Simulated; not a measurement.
# ThSi2Mn2, PBE: a self-consistent calculation at fixed positions

Program: an electronic-structure code (development build), plane waves with its own PAW datasets. The cell matches entry 2310520 of the Crystallography Open Database, at 1.017 times its volume per atom.

## Input

Lengths are in Å, energies in eV and positions fractional. Keys for the starting density, mixing and convergence are left out.

```yaml
crystal:
  lattice:
    - [0.0, 4.043941, 0.0]
    - [4.043941, 0.0, 0.0]
    - [2.021971, 2.021971, -5.276433]
  atoms:
    - { symbol: Th, position: [0.0, 0.0, 0.0] }
    - { symbol: Si, position: [0.386, 0.386, 0.228] }
    - { symbol: Si, position: [0.614, 0.614, 0.772] }
    - { symbol: Mn, position: [0.75, 0.25, 0.5] }
    - { symbol: Mn, position: [0.25, 0.75, 0.5] }
kpoints:
  mp_grid: { grid: [5, 5, 4], shift: [0.0, 0.0, 0.5] }
magnetization:
  spin_polarized: false
scf:
  occupations: { method: fermi_dirac }
  lower_state_search: "off"
hamiltonian:
  pseudopotentials: { kind: paw }
  xc: pbe
basis:
  ecutwfc: 420
```

## Result

- Free energy: -22305.1120 eV per cell, -4461.0224 eV per atom (its zero depends on the PAW datasets)
- Energy extrapolated to zero smearing: -22304.9691 eV per cell
- Valence electrons: 50
- k-points at the start of the run: 30
- Spin: not polarised

Electrons near each atom are the smooth valence density's integral over a sphere (radii in Å: Th 1.40, Si 1.40, Mn 1.40). The spheres may overlap, only waves up to 11 Å⁻¹ are summed, and the values aren't ionic charges.

| Atom | Electrons |
|---|---|
| Th 1 | 8.55 |
| Si 2 | 3.69 |
| Si 3 | 3.69 |
| Mn 4 | 14.59 |
| Mn 5 | 14.59 |

Long-wave Fourier components of the smooth valence density, as its integral over the cell times exp(-iG·r), in electrons:

| h k l | d, Å | Re | Im |
|---|---|---|---|
| 0 0 1 | 5.276 | -17.6 | 0.00 |
| 0 1 0 | 3.776 | 2.91 | 0.00 |
| 0 1 1 | 3.776 | 2.91 | 0.00 |
| 1 0 0 | 3.776 | 2.91 | 0.00 |
| 1 0 1 | 3.776 | 2.91 | 0.00 |
| 1 1 1 | 2.860 | -14.9 | 0.00 |
| 1 -1 0 | 2.860 | -14.9 | 0.00 |
| 0 1 2 | 2.654 | 3.63 | 0.00 |
| 0 1 -1 | 2.654 | 3.63 | 0.00 |
| 1 0 2 | 2.654 | 3.63 | 0.00 |
| 1 0 -1 | 2.654 | 3.63 | 0.00 |
| 0 0 2 | 2.638 | 20.4 | 0.00 |
| 1 1 0 | 2.514 | 20.9 | 0.00 |
| 1 1 2 | 2.514 | 20.9 | 0.00 |

This state isn't known to be the ground state.
